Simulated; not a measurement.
# S4Sb4I4, PBE: a self-consistent calculation at fixed positions

Program: an electronic-structure code (development build), plane waves with its own PAW datasets. The cell matches entry 1535787 of the Crystallography Open Database, at 0.978 times its volume per atom.

## Input

Lengths are in Å, energies in eV and positions fractional. Keys for the starting density, mixing and convergence are left out.

```yaml
crystal:
  lattice:
    - [8.427442, 0.0, 0.0]
    - [0.0, 10.025579, 0.0]
    - [0.0, 0.0, 4.129347]
  atoms:
    - { symbol: S, position: [0.835, 0.06, 0.25] }
    - { symbol: S, position: [0.165, 0.94, 0.75] }
    - { symbol: S, position: [0.335, 0.44, 0.25] }
    - { symbol: S, position: [0.665, 0.56, 0.75] }
    - { symbol: Sb, position: [0.118, 0.13, 0.25] }
    - { symbol: Sb, position: [0.882, 0.87, 0.75] }
    - { symbol: Sb, position: [0.618, 0.37, 0.25] }
    - { symbol: Sb, position: [0.382, 0.63, 0.75] }
    - { symbol: I, position: [0.515, 0.825, 0.25] }
    - { symbol: I, position: [0.485, 0.175, 0.75] }
    - { symbol: I, position: [0.015, 0.675, 0.25] }
    - { symbol: I, position: [0.985, 0.325, 0.75] }
kpoints:
  mp_grid: { grid: [2, 2, 4], shift: [0.5, 0.0, 0.0] }
magnetization:
  spin_polarized: false
scf:
  occupations: { method: fermi_dirac }
  lower_state_search: "off"
hamiltonian:
  pseudopotentials: { kind: paw }
  xc: pbe
basis:
  ecutwfc: 420
```

## Result

- Free energy: -59600.9949 eV per cell, -4966.7496 eV per atom (its zero depends on the PAW datasets)
- Energy extrapolated to zero smearing: -59600.9947 eV per cell
- Valence electrons: 152
- k-points at the start of the run: 6
- Spin: not polarised

Electrons near each atom are the smooth valence density's integral over a sphere (radii in Å: S 1.32, Sb 1.40, I 1.40). The spheres may overlap, only waves up to 11 Å⁻¹ are summed, and the values aren't ionic charges.

| Atom | Electrons |
|---|---|
| S 1 | 5.23 |
| S 2 | 5.23 |
| S 3 | 5.23 |
| S 4 | 5.23 |
| Sb 5 | 12.86 |
| Sb 6 | 12.86 |
| Sb 7 | 12.86 |
| Sb 8 | 12.86 |
| I 9 | 15.07 |
| I 10 | 15.07 |
| I 11 | 15.07 |
| I 12 | 15.07 |

Long-wave Fourier components of the smooth valence density, as its integral over the cell times exp(-iG·r), in electrons:

| h k l | d, Å | Re | Im |
|---|---|---|---|
| 1 1 0 | 6.451 | 8.64 | 0.00 |
| 1 -1 0 | 6.451 | 8.64 | 0.00 |
| 0 2 0 | 5.013 | -22.4 | 0.00 |
| 1 2 0 | 4.308 | -24.2 | 0.00 |
| 1 -2 0 | 4.308 | 24.2 | 0.00 |
| 2 0 0 | 4.214 | 46.2 | 0.00 |
| 2 1 0 | 3.885 | -17.6 | 0.00 |
| 2 -1 0 | 3.885 | 17.6 | 0.00 |
| 0 1 1 | 3.818 | 7.50 | 0.00 |
| 0 1 -1 | 3.818 | -7.50 | 0.00 |
| 1 1 1 | 3.478 | -5.83 | 0.00 |
| 1 1 -1 | 3.478 | 5.83 | 0.00 |
| 1 -1 1 | 3.478 | -5.83 | 0.00 |
| 1 -1 -1 | 3.478 | 5.83 | 0.00 |

This state isn't known to be the ground state.
